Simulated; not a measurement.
# CuZr2Sb3, ωPBEh: a self-consistent calculation at fixed positions

Program: an electronic-structure code (development build), plane waves with its own PAW datasets. The cell is strained, with displaced atoms. It was generated, and needn't be a real material.

## Input

Lengths are in Å, energies in eV and positions fractional. Keys for the starting density, mixing and convergence are left out.

```yaml
crystal:
  lattice:
    - [3.934856, 0.000946, -0.027409]
    - [0.000946, 3.946698, -0.049874]
    - [-0.060495, -0.110081, 8.709854]
  atoms:
    - { symbol: Cu, position: [0.028834, 0.021222, 0.000889] }
    - { symbol: Zr, position: [0.981999, 0.519948, 0.733939] }
    - { symbol: Zr, position: [0.482927, 0.026499, 0.271475] }
    - { symbol: Sb, position: [0.463003, 0.476521, 0.996555] }
    - { symbol: Sb, position: [0.987421, 0.514864, 0.382668] }
    - { symbol: Sb, position: [0.496308, 0.976657, 0.610287] }
kpoints:
  mp_grid: { grid: [3, 3, 1], shift: [0, 0, 0] }
magnetization:
  spin_polarized: false
scf:
  occupations: { method: fermi_dirac }
hamiltonian:
  pseudopotentials: { kind: paw }
  xc: wpbeh
basis:
  ecutwfc: 420
```

## Result

The hybrid ran on the mesh above. Its free energy and density were then corrected to a 5×5×2 mesh, by adding the change that a PBE run showed between the two meshes.

- Free energy: -34453.4395 eV per cell, -5742.2399 eV per atom (its zero depends on the PAW datasets)
- Valence electrons: 88
- k-points at the start of the run: 5
- Spin: not polarised

Electrons near each atom are the smooth valence density's integral over a sphere (radii in Å: Cu 1.40, Zr 1.40, Sb 1.40). The spheres may overlap, only waves up to 11 Å⁻¹ are summed, and the values aren't ionic charges.

| Atom | Electrons |
|---|---|
| Cu 1 | 18.53 |
| Zr 2 | 9.93 |
| Zr 3 | 9.95 |
| Sb 4 | 13.24 |
| Sb 5 | 13.24 |
| Sb 6 | 13.24 |

Long-wave Fourier components of the smooth valence density, as its integral over the cell times exp(-iG·r), in electrons:

| h k l | d, Å | Re | Im |
|---|---|---|---|
| 0 0 1 | 8.707 | 8.66 | -0.22 |
| 0 0 2 | 4.354 | 15.1 | 1.00 |
| 0 1 0 | 3.946 | 5.16 | -1.47 |
| 1 0 0 | 3.935 | 5.30 | -4.77 |
| 0 1 -1 | 3.629 | 7.32 | -4.47 |
| 1 0 -1 | 3.604 | 6.90 | -5.86 |
| 1 0 1 | 3.567 | 5.29 | -5.35 |
| 0 1 1 | 3.560 | 2.68 | -6.17 |
| 0 1 -2 | 2.961 | 5.74 | 12.4 |
| 1 0 -2 | 2.939 | 5.45 | -18.7 |
| 0 0 3 | 2.902 | 36.4 | 0.74 |
| 1 0 2 | 2.899 | 4.45 | 9.29 |
| 0 1 2 | 2.888 | 7.52 | -17.5 |
| 1 1 0 | 2.786 | -5.99 | -2.21 |

This state isn't known to be the ground state.
